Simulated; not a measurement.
# Ti2O2Cl2, PBE +U: a self-consistent calculation at fixed positions

Program: an electronic-structure code (development build), plane waves with its own PAW datasets. The cell is a known structure type with other elements put in, then strained and with its atoms displaced. It was generated, and needn't be a real material.

## Input

Lengths are in Å, energies in eV and positions fractional. Keys for the starting density, mixing and convergence are left out.

```yaml
crystal:
  lattice:
    - [3.709163, -0.000267, 0.047223]
    - [-0.000246, 3.351651, 0.024684]
    - [0.106354, 0.060376, 8.023444]
  atoms:
    - { symbol: Ti, position: [0.255048, 0.757564, 0.107792], spin: 1.0 }
    - { symbol: Ti, position: [0.761704, 0.248493, 0.887579], spin: 1.0 }
    - { symbol: O, position: [0.252428, 0.232692, 0.943524], spin: 0.0 }
    - { symbol: O, position: [0.740604, 0.741238, 0.055251], spin: 0.0 }
    - { symbol: Cl, position: [0.247411, 0.248519, 0.325453], spin: 0.0 }
    - { symbol: Cl, position: [0.753521, 0.75996, 0.67405], spin: 0.0 }
kpoints:
  mp_grid: { grid: [5, 5, 3], shift: [0.0, 0.0, 0.0] }
magnetization:
  spin_polarized: true
scf:
  occupations: { method: gaussian, width: 0.0679 }
hamiltonian:
  pseudopotentials: { kind: paw }
  xc: pbe
  hubbard:
    projectors: all-electron-ortho-atomic
    sites:
      - { species: Ti, l: d, u_eff: 6.14 }
      - { species: O, l: p, u_eff: 0.0 }
    v: [{ species: [Ti, O], l: [d, p], v: 1.56, r_cut: 2.208 }]
basis:
  ecutwfc: 420
```

## Result

- Free energy: -8295.9697 eV per cell, -1382.6616 eV per atom (its zero depends on the PAW datasets)
- Energy extrapolated to zero smearing: -8295.9697 eV per cell
- Valence electrons: 50
- k-points at the start of the run: 38
- Spin: collinear
- Total spin moment of the cell: about 2.0 μB

Electrons near each atom are the smooth valence density's integral over a sphere (radii in Å: Ti 1.40, O 0.95, Cl 1.28). The spheres may overlap, only waves up to 11 Å⁻¹ are summed, and the values aren't ionic charges. The spin moments are the program's own, from other spheres that don't overlap.

| Atom | Electrons | Spin moment, μB |
|---|---|---|
| Ti 1 | 11.56 | 0.65 |
| Ti 2 | 11.50 | 0.67 |
| O 3 | 5.87 | -0.01 |
| O 4 | 5.87 | -0.01 |
| Cl 5 | 6.31 | 0.00 |
| Cl 6 | 6.32 | 0.00 |

Long-wave Fourier components of the smooth valence density, as its integral over the cell times exp(-iG·r), in electrons:

| h k l | d, Å | Re | Im |
|---|---|---|---|
| 0 0 1 | 8.021 | 21.7 | 0.27 |
| 0 0 2 | 4.010 | 5.48 | 0.15 |
| 1 0 0 | 3.708 | 0.12 | -0.03 |
| 1 0 1 | 3.400 | -14.3 | 0.47 |
| 0 1 0 | 3.351 | 1.01 | 0.00 |
| 1 0 -1 | 3.333 | 13.7 | -0.80 |
| 0 1 1 | 3.109 | 6.32 | 0.43 |
| 0 1 -1 | 3.076 | -5.42 | -0.13 |
| 1 0 2 | 2.759 | -3.12 | 0.47 |
| 1 0 -2 | 2.688 | 2.61 | -1.14 |
| 0 0 3 | 2.674 | 3.69 | -0.20 |
| 0 1 2 | 2.591 | 22.3 | 0.52 |
| 0 1 -2 | 2.553 | -21.7 | 0.33 |
| 1 -1 0 | 2.487 | 0.60 | 0.07 |

This state isn't known to be the ground state.
